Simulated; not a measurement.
# BaMo6S7, r2SCAN: a self-consistent calculation at fixed positions

Program: an electronic-structure code (development build), plane waves with its own PAW datasets. The cell is a crystal's, with a point defect. It was generated, and needn't be a real material.

## Input

Lengths are in Å, energies in eV and positions fractional. Keys for the starting density, mixing and convergence are left out.

```yaml
crystal:
  lattice:
    - [6.709446, -0.059331, -0.012556]
    - [0.169496, 6.69761, -0.042328]
    - [0.126475, 0.101327, 6.866455]
  atoms:
    - { symbol: Ba, position: [0.941091, 0.986072, 0.019206] }
    - { symbol: Mo, position: [0.260382, 0.521116, 0.416882] }
    - { symbol: Mo, position: [0.783125, 0.469043, 0.524957] }
    - { symbol: Mo, position: [0.418626, 0.231915, 0.575008] }
    - { symbol: Mo, position: [0.607456, 0.788904, 0.461359] }
    - { symbol: Mo, position: [0.552255, 0.419379, 0.227603] }
    - { symbol: Mo, position: [0.423384, 0.591654, 0.739948] }
    - { symbol: S, position: [0.163829, 0.395882, 0.75281] }
    - { symbol: S, position: [0.902586, 0.579478, 0.258294] }
    - { symbol: S, position: [0.221446, 0.281636, 0.225972] }
    - { symbol: S, position: [0.727906, 0.791811, 0.753719] }
    - { symbol: S, position: [0.36909, 0.699931, 0.096675] }
    - { symbol: S, position: [0.638242, 0.323366, 0.812503] }
    - { symbol: S, position: [0.258235, 0.92727, 0.582074] }
kpoints:
  mp_grid: { grid: [3, 3, 3], shift: [0.5, 0.5, 0.5] }
magnetization:
  spin_polarized: false
scf:
  occupations: { method: gaussian, width: 0.1882 }
  lower_state_search: "off"
hamiltonian:
  pseudopotentials: { kind: paw }
  xc: r2scan
total_charge: 2
basis:
  ecutwfc: 500
```

## Result

- Free energy: -42135.7177 eV per cell, -3009.6941 eV per atom (its zero depends on the PAW datasets)
- Energy extrapolated to zero smearing: -42135.6461 eV per cell
- Valence electrons: 134
- k-points at the start of the run: 14
- Spin: not polarised

Electrons near each atom are the smooth valence density's integral over a sphere (radii in Å: Ba 1.40, Mo 1.40, S 1.32). The spheres may overlap, only waves up to 11 Å⁻¹ are summed, and the values aren't ionic charges.

| Atom | Electrons |
|---|---|
| Ba 1 | 7.31 |
| Mo 2 | 13.23 |
| Mo 3 | 12.96 |
| Mo 4 | 12.95 |
| Mo 5 | 12.76 |
| Mo 6 | 12.72 |
| Mo 7 | 13.06 |
| S 8 | 5.57 |
| S 9 | 5.60 |
| S 10 | 5.62 |
| S 11 | 5.61 |
| S 12 | 5.33 |
| S 13 | 5.60 |
| S 14 | 5.34 |

Long-wave Fourier components of the smooth valence density, as its integral over the cell times exp(-iG·r), in electrons:

| h k l | d, Å | Re | Im |
|---|---|---|---|
| 0 0 1 | 6.867 | -34.5 | 2.08 |
| 1 0 0 | 6.708 | -33.8 | -3.97 |
| 0 1 0 | 6.699 | -40.5 | 2.19 |
| 1 0 1 | 4.838 | 17.2 | -3.62 |
| 0 1 1 | 4.816 | 15.2 | 5.78 |
| 1 1 0 | 4.779 | 6.91 | 2.52 |
| 0 1 -1 | 4.775 | 17.6 | -7.18 |
| 1 0 -1 | 4.760 | 16.1 | 7.08 |
| 1 -1 0 | 4.702 | 22.9 | 3.37 |
| 1 1 1 | 3.956 | 20.0 | 4.87 |
| 1 1 -1 | 3.890 | 16.1 | 4.33 |
| 1 -1 1 | 3.889 | -1.33 | 3.46 |
| 1 -1 -1 | 3.870 | 5.73 | 5.36 |
| 0 0 2 | 3.434 | 0.62 | -6.44 |

This state isn't known to be the ground state.
